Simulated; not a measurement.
# Os4Se8, a composed functional: a self-consistent calculation at fixed positions

Program: an electronic-structure code (development build), plane waves with its own PAW datasets. The cell is a slab in vacuum. It was generated, and needn't be a real material.

## Input

Lengths are in Å, energies in eV and positions fractional. Keys for the starting density, mixing and convergence are left out.

```yaml
crystal:
  lattice:
    - [5.94514, 0.0, 0.0]
    - [-0.379542, -5.790232, 0.0]
    - [0.0, 0.0, 21.41372531]
  atoms:
    - { symbol: Os, position: [0.00148, 0.99213, 0.43430229] }
    - { symbol: Os, position: [0.01236, 0.474725, 0.5691032] }
    - { symbol: Os, position: [0.452971, 0.491057, 0.43270515] }
    - { symbol: Os, position: [0.490364, 0.975403, 0.57656527] }
    - { symbol: Se, position: [0.354829, 0.333371, 0.53569647] }
    - { symbol: Se, position: [0.61522, 0.103182, 0.39935014] }
    - { symbol: Se, position: [0.106353, 0.873209, 0.59917799] }
    - { symbol: Se, position: [0.881938, 0.592104, 0.47398106] }
    - { symbol: Se, position: [0.639752, 0.601114, 0.60305833] }
    - { symbol: Se, position: [0.411424, 0.827366, 0.46341137] }
    - { symbol: Se, position: [0.880309, 0.088486, 0.54044566] }
    - { symbol: Se, position: [0.106438, 0.408197, 0.39694168] }
kpoints:
  mp_grid: { grid: [3, 3, 1], shift: [0.5, 0.5, 0.0] }
magnetization:
  spin_polarized: false
scf:
  occupations: { method: fermi_dirac, width: 0.0312 }
  lower_state_search: "off"
hamiltonian:
  pseudopotentials: { kind: paw }
  xc: { exchange: r2scan, correlation: pbe }
efield:
  axis: 3
  dipole_correction: true
  amplitude: -0.089
basis:
  ecutwfc: 500
```

## Result

- Free energy: -89396.9629 eV per cell, -7449.7469 eV per atom (its zero depends on the PAW datasets)
- Energy extrapolated to zero smearing: -89396.9629 eV per cell
- Valence electrons: 192
- k-points at the start of the run: 5
- Spin: not polarised

Electrons near each atom are the smooth valence density's integral over a sphere (radii in Å: Os 1.40, Se 1.40). The spheres may overlap, only waves up to 11 Å⁻¹ are summed, and the values aren't ionic charges.

| Atom | Electrons |
|---|---|
| Os 1 | 14.80 |
| Os 2 | 15.23 |
| Os 3 | 15.43 |
| Os 4 | 14.97 |
| Se 5 | 15.40 |
| Se 6 | 15.15 |
| Se 7 | 15.47 |
| Se 8 | 15.40 |
| Se 9 | 15.18 |
| Se 10 | 15.70 |
| Se 11 | 15.51 |
| Se 12 | 15.42 |

Long-wave Fourier components of the smooth valence density, as the integral over the cell of the density times exp(-iG·r), in electrons:

| h k l | d, Å | Re | Im |
|---|---|---|---|
| 0 0 1 | 21.414 | -170 | 2.37 |
| 0 0 2 | 10.707 | 113 | -3.87 |
| 0 0 3 | 7.138 | -41.4 | 3.98 |
| 1 0 0 | 5.932 | 3.27 | -2.63 |
| 0 1 0 | 5.790 | -2.36 | 2.70 |
| 1 0 1 | 5.717 | -5.29 | 4.22 |
| 1 0 -1 | 5.717 | -0.99 | 1.06 |
| 0 1 1 | 5.590 | -10.0 | -0.51 |
| 0 1 -1 | 5.590 | 14.3 | -4.21 |
| 0 0 4 | 5.353 | -20.0 | -2.69 |
| 1 0 2 | 5.189 | 6.03 | -5.82 |
| 1 0 -2 | 5.189 | -0.48 | 0.81 |
| 0 1 2 | 5.093 | 14.4 | -1.94 |
| 0 1 -2 | 5.093 | -17.8 | 4.95 |

This state isn't known to be the ground state.
